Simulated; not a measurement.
# CSiSeH4F, r2SCAN: a self-consistent calculation at fixed positions

Program: an electronic-structure code (development build), plane waves with its own PAW datasets. The system is an isolated atom, molecule or cluster in a periodic box.

## Input

Lengths are in Å, energies in eV and positions fractional. Keys for the starting density, mixing and convergence are left out.

```yaml
crystal:
  lattice:
    - [12.091695, 0.0, 0.0]
    - [0.0, 12.312339, 0.0]
    - [0.0, 0.0, 12.921854]
  atoms:
    - { symbol: C, position: [0.556119835, 0.414222427, 0.537225199] }
    - { symbol: Si, position: [0.558063683, 0.569578113, 0.51908625], spin: 1.0 }
    - { symbol: Se, position: [0.412910382, 0.612764683, 0.410362674] }
    - { symbol: H, position: [0.600400285, 0.373955912, 0.484577852] }
    - { symbol: H, position: [0.587316713, 0.393598367, 0.617797886] }
    - { symbol: H, position: [0.467362577, 0.384249856, 0.538720883] }
    - { symbol: F, position: [0.544288321, 0.626044088, 0.640788761] }
    - { symbol: H, position: [0.399599715, 0.50655634, 0.359211239] }
kpoints:
  mp_grid: { grid: [1, 1, 1], shift: [0.0, 0.0, 0.0] }
magnetization:
  spin_polarized: true
scf:
  occupations: { method: fermi_dirac, width: 0.0984 }
hamiltonian:
  pseudopotentials: { kind: paw }
  xc: r2scan
basis:
  ecutwfc: 500
```

## Result

- Free energy: -7242.6352 eV per cell, -905.3294 eV per atom (its zero depends on the PAW datasets)
- Energy extrapolated to zero smearing: -7242.6352 eV per cell
- Valence electrons: 35
- k-points at the start of the run: 1
- Spin: collinear
- Total spin moment of the cell: about 1.0 μB

Electrons near each atom are the smooth valence density's integral over a sphere (radii in Å: C 1.06, Si 1.40, Se 1.40, H 0.66, F 0.96). The spheres may overlap, only waves up to 11 Å⁻¹ are summed, and the values aren't ionic charges. The spin moments are the program's own, from other spheres that don't overlap.

| Atom | Electrons | Spin moment, μB |
|---|---|---|
| C 1 | 4.50 | 0.01 |
| Si 2 | 3.93 | 0.11 |
| Se 3 | 15.20 | 0.02 |
| H 4 | 0.99 | 0.00 |
| H 5 | 0.81 | 0.00 |
| H 6 | 0.81 | 0.01 |
| F 7 | 6.73 | 0.06 |
| H 8 | 0.69 | 0.00 |

Long-wave Fourier components of the smooth valence density, as its integral over the cell times exp(-iG·r), in electrons:

| h k l | d, Å | Re | Im |
|---|---|---|---|
| 0 0 1 | 12.922 | -28.2 | -1.51 |
| 0 1 0 | 12.312 | -26.4 | 12.9 |
| 1 0 0 | 12.092 | -30.3 | -3.25 |
| 0 1 1 | 8.914 | 23.7 | -7.96 |
| 0 1 -1 | 8.914 | 19.2 | -10.8 |
| 1 0 1 | 8.829 | 17.6 | 3.17 |
| 1 0 -1 | 8.829 | 31.1 | 2.20 |
| 1 1 0 | 8.627 | 27.4 | -8.69 |
| 1 -1 0 | 8.627 | 18.3 | 13.5 |
| 1 1 1 | 7.175 | -19.1 | 1.91 |
| 1 1 -1 | 7.175 | -26.1 | 10.1 |
| 1 -1 1 | 7.175 | -7.87 | -6.98 |
| 1 -1 -1 | 7.175 | -21.0 | -12.7 |
| 0 0 2 | 6.461 | 12.5 | 3.99 |

This state isn't known to be the ground state.
